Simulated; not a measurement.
# RhS4Cu2Ge, PBE: a self-consistent calculation at fixed positions

Program: an electronic-structure code (development build), plane waves with its own PAW datasets. The cell is a known structure type with other elements put in, then strained and with its atoms displaced. It was generated, and needn't be a real material.

## Input

Lengths are in Å, energies in eV and positions fractional. Keys for the starting density, mixing and convergence are left out.

```yaml
crystal:
  lattice:
    - [-0.020123, 5.406443, 0.022389]
    - [5.304844, -0.020123, 0.019245]
    - [2.623334, 2.671026, -5.241121]
  atoms:
    - { symbol: Rh, position: [0.024574, 0.947896, 0.984855] }
    - { symbol: S, position: [0.34445, 0.346478, 0.771165] }
    - { symbol: S, position: [0.618322, 0.140702, 0.264563] }
    - { symbol: S, position: [0.875879, 0.873781, 0.763232] }
    - { symbol: S, position: [0.136151, 0.598306, 0.254417] }
    - { symbol: Cu, position: [0.757777, 0.25696, 0.477762] }
    - { symbol: Cu, position: [0.293571, 0.773365, 0.440009] }
    - { symbol: Ge, position: [0.50238, 0.54737, 0.995729] }
kpoints:
  mp_grid: { grid: [4, 4, 4], shift: [0.0, 0.5, 0.0] }
magnetization:
  spin_polarized: false
scf:
  occupations: { method: fermi_dirac }
  lower_state_search: "off"
hamiltonian:
  pseudopotentials: { kind: paw }
  xc: pbe
basis:
  ecutwfc: 420
```

## Result

- Free energy: -27556.8069 eV per cell, -3444.6009 eV per atom (its zero depends on the PAW datasets)
- Energy extrapolated to zero smearing: -27556.7174 eV per cell
- Valence electrons: 93
- k-points at the start of the run: 32
- Spin: not polarised

Electrons near each atom are the smooth valence density's integral over a sphere (radii in Å: Rh 1.40, S 1.32, Cu 1.40, Ge 1.40). The spheres may overlap, only waves up to 11 Å⁻¹ are summed, and the values aren't ionic charges.

| Atom | Electrons |
|---|---|
| Rh 1 | 16.63 |
| S 2 | 5.40 |
| S 3 | 5.52 |
| S 4 | 5.76 |
| S 5 | 5.77 |
| Cu 6 | 18.85 |
| Cu 7 | 18.71 |
| Ge 8 | 13.28 |

Long-wave Fourier components of the smooth valence density, as its integral over the cell times exp(-iG·r), in electrons:

| h k l | d, Å | Re | Im |
|---|---|---|---|
| 0 0 1 | 5.262 | -6.22 | -7.04 |
| 1 0 0 | 4.825 | -1.37 | -2.26 |
| 1 0 1 | 4.792 | 2.43 | -0.36 |
| 0 1 0 | 4.751 | 3.57 | 6.37 |
| 0 1 1 | 4.723 | 3.06 | 10.5 |
| 1 -1 0 | 3.801 | -10.2 | -0.40 |
| 1 1 1 | 3.772 | -9.31 | -0.59 |
| 1 -1 -1 | 3.082 | 46.5 | -23.4 |
| 1 1 0 | 3.082 | 47.0 | 2.22 |
| 1 -1 1 | 3.080 | 49.4 | 15.2 |
| 1 1 2 | 3.050 | 47.0 | -1.57 |
| 1 0 -1 | 2.954 | 6.82 | -5.74 |
| 0 1 -1 | 2.936 | -3.20 | 6.35 |
| 1 0 2 | 2.931 | 4.21 | 1.45 |

This state isn't known to be the ground state.
